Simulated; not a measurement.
# Pb2Pd4Pr4, r2SCAN +U: a self-consistent calculation at fixed positions

Program: an electronic-structure code (development build), plane waves with its own PAW datasets. The cell matches entry 1532872 of the Crystallography Open Database, at 0.996 times its volume per atom.

## Input

Lengths are in Å, energies in eV and positions fractional. Keys for the starting density, mixing and convergence are left out.

```yaml
crystal:
  lattice:
    - [7.86567342, 0.0, 0.0]
    - [0.0, 7.86567342, 0.0]
    - [0.0, 0.0, 3.83044067]
  atoms:
    - { symbol: Pb, position: [0.0, 0.0, 0.0] }
    - { symbol: Pb, position: [0.5, 0.5, 0.0] }
    - { symbol: Pd, position: [0.377, 0.877, 0.0] }
    - { symbol: Pd, position: [0.123, 0.377, 0.0] }
    - { symbol: Pd, position: [0.623, 0.123, 0.0] }
    - { symbol: Pd, position: [0.877, 0.623, 0.0] }
    - { symbol: Pr, position: [0.1763, 0.6763, 0.5] }
    - { symbol: Pr, position: [0.3237, 0.1763, 0.5] }
    - { symbol: Pr, position: [0.8237, 0.3237, 0.5] }
    - { symbol: Pr, position: [0.6763, 0.8237, 0.5] }
kpoints:
  mp_grid: { grid: [3, 3, 5], shift: [0.5, 0.5, 0.0] }
magnetization:
  spin_polarized: true
scf:
  occupations: { method: fermi_dirac }
hamiltonian:
  pseudopotentials: { kind: paw }
  xc: r2scan
  hubbard:
    projectors: all-electron-ortho-atomic
    sites: [{ species: Pr, l: f, u_eff: 5.86 }]
basis:
  ecutwfc: 500
```

## Result

- Free energy: -79586.2564 eV per cell, -7958.6256 eV per atom (its zero depends on the PAW datasets)
- Energy extrapolated to zero smearing: -79586.1586 eV per cell
- Valence electrons: 152
- k-points at the start of the run: 9
- Spin: collinear
- Total spin moment of the cell: about 8.7 μB

Electrons near each atom are the smooth valence density's integral over a sphere (radii in Å: Pb 1.40, Pd 1.40, Pr 1.40). The spheres may overlap, only waves up to 11 Å⁻¹ are summed, and the values aren't ionic charges. The spin moments are the program's own, from other spheres that don't overlap.

| Atom | Electrons | Spin moment, μB |
|---|---|---|
| Pb 1 | 12.14 | -0.01 |
| Pb 2 | 12.14 | -0.01 |
| Pd 3 | 17.43 | -0.02 |
| Pd 4 | 17.43 | -0.02 |
| Pd 5 | 17.43 | -0.02 |
| Pd 6 | 17.43 | -0.02 |
| Pr 7 | 10.41 | 2.03 |
| Pr 8 | 10.41 | 2.03 |
| Pr 9 | 10.41 | 2.03 |
| Pr 10 | 10.41 | 2.03 |

Long-wave Fourier components of the smooth valence density, as its integral over the cell times exp(-iG·r), in electrons:

| h k l | d, Å | Re | Im |
|---|---|---|---|
| 1 1 0 | 5.562 | -17.3 | 0.00 |
| 1 -1 0 | 5.562 | -17.3 | 0.00 |
| 0 2 0 | 3.933 | 2.19 | 0.00 |
| 2 0 0 | 3.933 | 2.19 | 0.00 |
| 0 0 1 | 3.830 | 44.0 | 0.00 |
| 1 2 0 | 3.518 | 17.1 | 0.00 |
| 1 -2 0 | 3.518 | -17.1 | 0.00 |
| 2 1 0 | 3.518 | -17.1 | 0.00 |
| 2 -1 0 | 3.518 | 17.1 | 0.00 |
| 1 1 1 | 3.155 | -4.41 | 0.00 |
| 1 1 -1 | 3.155 | -4.41 | 0.00 |
| 1 -1 1 | 3.155 | -4.41 | 0.00 |
| 1 -1 -1 | 3.155 | -4.41 | 0.00 |
| 2 2 0 | 2.781 | 21.0 | 0.00 |

This state isn't known to be the ground state. An open f shell has many self-consistent states, and a run often ends in a higher one.
